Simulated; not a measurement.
# ZnFeGa, PBE: a self-consistent calculation at fixed positions

Program: an electronic-structure code (development build), plane waves with its own PAW datasets. The cell is a known structure type with other elements put in, then strained and with its atoms displaced. It was generated, and needn't be a real material.

## Input

Lengths are in Å, energies in eV and positions fractional. Keys for the starting density, mixing and convergence are left out.

```yaml
crystal:
  lattice:
    - [0.012138, 2.631131, 2.617302]
    - [2.54716, -0.023771, 2.653212]
    - [2.496054, 2.615934, 0.027335]
  atoms:
    - { symbol: Zn, position: [0.782762, 0.755763, 0.719106] }
    - { symbol: Fe, position: [0.26106, 0.219442, 0.289873] }
    - { symbol: Ga, position: [0.045564, 0.979621, 0.96542] }
kpoints:
  mp_grid: { grid: [6, 6, 6], shift: [0.5, 0.5, 0.0] }
magnetization:
  spin_polarized: false
scf:
  occupations: { method: fermi_dirac }
  lower_state_search: "off"
hamiltonian:
  pseudopotentials: { kind: paw }
  xc: pbe
basis:
  ecutwfc: 420
```

## Result

- Free energy: -11579.3227 eV per cell, -3859.7742 eV per atom (its zero depends on the PAW datasets)
- Energy extrapolated to zero smearing: -11579.2859 eV per cell
- Valence electrons: 41
- k-points at the start of the run: 108
- Spin: not polarised

Electrons near each atom are the smooth valence density's integral over a sphere (radii in Å: Zn 1.40, Fe 1.40, Ga 1.40). The spheres may overlap, only waves up to 11 Å⁻¹ are summed, and the values aren't ionic charges.

| Atom | Electrons |
|---|---|
| Zn 1 | 12.27 |
| Fe 2 | 16.49 |
| Ga 3 | 13.64 |

Long-wave Fourier components of the smooth valence density, as its integral over the cell times exp(-iG·r), in electrons:

| h k l | d, Å | Re | Im |
|---|---|---|---|
| 0 1 0 | 3.033 | 11.6 | -1.73 |
| 1 1 1 | 2.996 | 10.2 | 3.56 |
| 1 0 0 | 2.977 | 9.63 | -5.80 |
| 0 0 1 | 2.953 | 4.30 | -0.90 |
| 1 0 1 | 2.635 | -9.41 | 2.87 |
| 1 1 0 | 2.621 | -9.70 | -0.79 |
| 0 1 1 | 2.515 | -9.95 | 2.22 |
| 0 1 -1 | 1.861 | 19.3 | 1.40 |
| 2 1 1 | 1.855 | 19.7 | -4.48 |
| 1 2 1 | 1.837 | 19.9 | 1.20 |
| 1 -1 0 | 1.833 | 19.1 | -5.57 |
| 1 1 2 | 1.806 | 18.8 | -0.22 |
| 1 0 -1 | 1.793 | 18.1 | -3.91 |
| 1 -1 1 | 1.593 | 2.17 | -1.62 |

This state isn't known to be the ground state.
